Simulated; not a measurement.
# YP, r2SCAN: a self-consistent calculation at fixed positions

Program: an electronic-structure code (development build), plane waves with its own PAW datasets. The cell matches entry 1538593 of the Crystallography Open Database, at 1.010 times its volume per atom.

## Input

Lengths are in Å, energies in eV and positions fractional. Keys for the starting density, mixing and convergence are left out.

```yaml
crystal:
  lattice:
    - [0.0, 2.835553, 2.835553]
    - [2.835553, 0.0, 2.835553]
    - [2.835553, 2.835553, 0.0]
  atoms:
    - { symbol: "Y", position: [0.5, 0.5, 0.5] }
    - { symbol: P, position: [0.0, 0.0, 0.0] }
kpoints:
  mp_grid: { grid: [6, 6, 6], shift: [0.0, 0.0, 0.0] }
magnetization:
  spin_polarized: false
scf:
  occupations: { method: fermi_dirac }
  lower_state_search: "off"
hamiltonian:
  pseudopotentials: { kind: paw }
  xc: r2scan
basis:
  ecutwfc: 500
```

## Result

- Free energy: -4622.6542 eV per cell, -2311.3271 eV per atom (its zero depends on the PAW datasets)
- Energy extrapolated to zero smearing: -4622.6516 eV per cell
- Valence electrons: 16
- k-points at the start of the run: 16
- Spin: not polarised

Electrons near each atom are the smooth valence density's integral over a sphere (radii in Å: Y 1.40, P 1.39). The spheres may overlap, only waves up to 11 Å⁻¹ are summed, and the values aren't ionic charges.

| Atom | Electrons |
|---|---|
| Y 1 | 8.84 |
| P 2 | 4.67 |

Long-wave Fourier components of the smooth valence density, as the integral over the cell of the density times exp(-iG·r), in electrons:

| h k l | d, Å | Re | Im |
|---|---|---|---|
| 0 0 1 | 3.274 | -3.50 | 0.00 |
| 0 1 0 | 3.274 | -3.50 | 0.00 |
| 1 0 0 | 3.274 | -3.50 | 0.00 |
| 1 1 1 | 3.274 | -3.50 | 0.00 |
| 0 1 1 | 2.836 | 6.51 | 0.00 |
| 1 0 1 | 2.836 | 6.51 | 0.00 |
| 1 1 0 | 2.836 | 6.51 | 0.00 |
| 0 1 -1 | 2.005 | 3.13 | 0.00 |
| 1 0 -1 | 2.005 | 3.13 | 0.00 |
| 1 1 2 | 2.005 | 3.13 | 0.00 |
| 1 2 1 | 2.005 | 3.13 | 0.00 |
| 1 -1 0 | 2.005 | 3.13 | 0.00 |
| 2 1 1 | 2.005 | 3.13 | 0.00 |
| 0 1 2 | 1.710 | -2.08 | 0.00 |

This state isn't known to be the ground state.
